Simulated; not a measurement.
# Rb2Al2F8, a composed functional: a self-consistent calculation at fixed positions

Program: an electronic-structure code (development build), plane waves with its own PAW datasets. The cell is disordered. It was generated, and needn't be a real material.

## Input

Lengths are in Å, energies in eV and positions fractional. Keys for the starting density, mixing and convergence are left out.

```yaml
crystal:
  lattice:
    - [5.930308, 0.982463, 0.466936]
    - [1.028923, 4.980009, 0.526083]
    - [0.090797, 0.79575, 6.624727]
  atoms:
    - { symbol: Rb, position: [0.975383, 0.644381, 0.121732] }
    - { symbol: Rb, position: [0.30767, 0.401673, 0.628693] }
    - { symbol: Al, position: [0.263813, 0.99618, 0.340728] }
    - { symbol: Al, position: [0.813761, 0.136782, 0.400466] }
    - { symbol: F, position: [0.917861, 0.214813, 0.968109] }
    - { symbol: F, position: [0.215728, 0.9982, 0.936295] }
    - { symbol: F, position: [0.546431, 0.54157, 0.210576] }
    - { symbol: F, position: [0.571479, 0.092688, 0.213211] }
    - { symbol: F, position: [0.631991, 0.653037, 0.434071] }
    - { symbol: F, position: [0.422919, 0.81046, 0.772748] }
    - { symbol: F, position: [0.644639, 0.860292, 0.598389] }
    - { symbol: F, position: [0.362899, 0.160548, 0.040908] }
kpoints:
  mp_grid: { grid: [3, 4, 3], shift: [0.5, 0.5, 0.0] }
magnetization:
  spin_polarized: false
scf:
  occupations: { method: fermi_dirac, width: 0.0353 }
  lower_state_search: "off"
hamiltonian:
  pseudopotentials: { kind: paw }
  xc: { exchange: { slater: 0.19, b88: 0.81 }, correlation: pbe }
basis:
  ecutwfc: 420
```

## Result

- Free energy: -13993.6385 eV per cell, -1166.1365 eV per atom (its zero depends on the PAW datasets)
- Energy extrapolated to zero smearing: -13993.6283 eV per cell
- Valence electrons: 80
- k-points at the start of the run: 18
- Spin: not polarised

Electrons near each atom are the smooth valence density's integral over a sphere (radii in Å: Rb 1.40, Al 1.40, F 0.96). The spheres may overlap, only waves up to 11 Å⁻¹ are summed, and the values aren't ionic charges.

| Atom | Electrons |
|---|---|
| Rb 1 | 7.50 |
| Rb 2 | 7.50 |
| Al 3 | 1.83 |
| Al 4 | 1.81 |
| F 5 | 6.60 |
| F 6 | 6.61 |
| F 7 | 6.64 |
| F 8 | 6.70 |
| F 9 | 6.68 |
| F 10 | 6.59 |
| F 11 | 6.66 |
| F 12 | 6.70 |

Long-wave Fourier components of the smooth valence density, as its integral over the cell times exp(-iG·r), in electrons:

| h k l | d, Å | Re | Im |
|---|---|---|---|
| 0 0 1 | 6.505 | 9.51 | -5.56 |
| 1 0 0 | 5.611 | -18.8 | -1.70 |
| 0 1 0 | 4.668 | 6.18 | 2.91 |
| 1 1 0 | 4.435 | -10.0 | -10.9 |
| 1 0 1 | 4.318 | 22.4 | -8.18 |
| 0 1 1 | 4.202 | 6.43 | -6.42 |
| 1 0 -1 | 4.183 | 0.21 | -12.6 |
| 1 1 1 | 4.088 | 10.6 | -5.12 |
| 0 1 -1 | 3.483 | 12.6 | -19.1 |
| 1 1 -1 | 3.350 | -3.07 | -4.29 |
| 0 0 2 | 3.252 | 4.21 | -9.43 |
| 1 -1 0 | 3.094 | 5.23 | 2.19 |
| 0 1 2 | 2.953 | 4.53 | -2.70 |
| 1 1 2 | 2.935 | 13.9 | 6.18 |

This state isn't known to be the ground state.
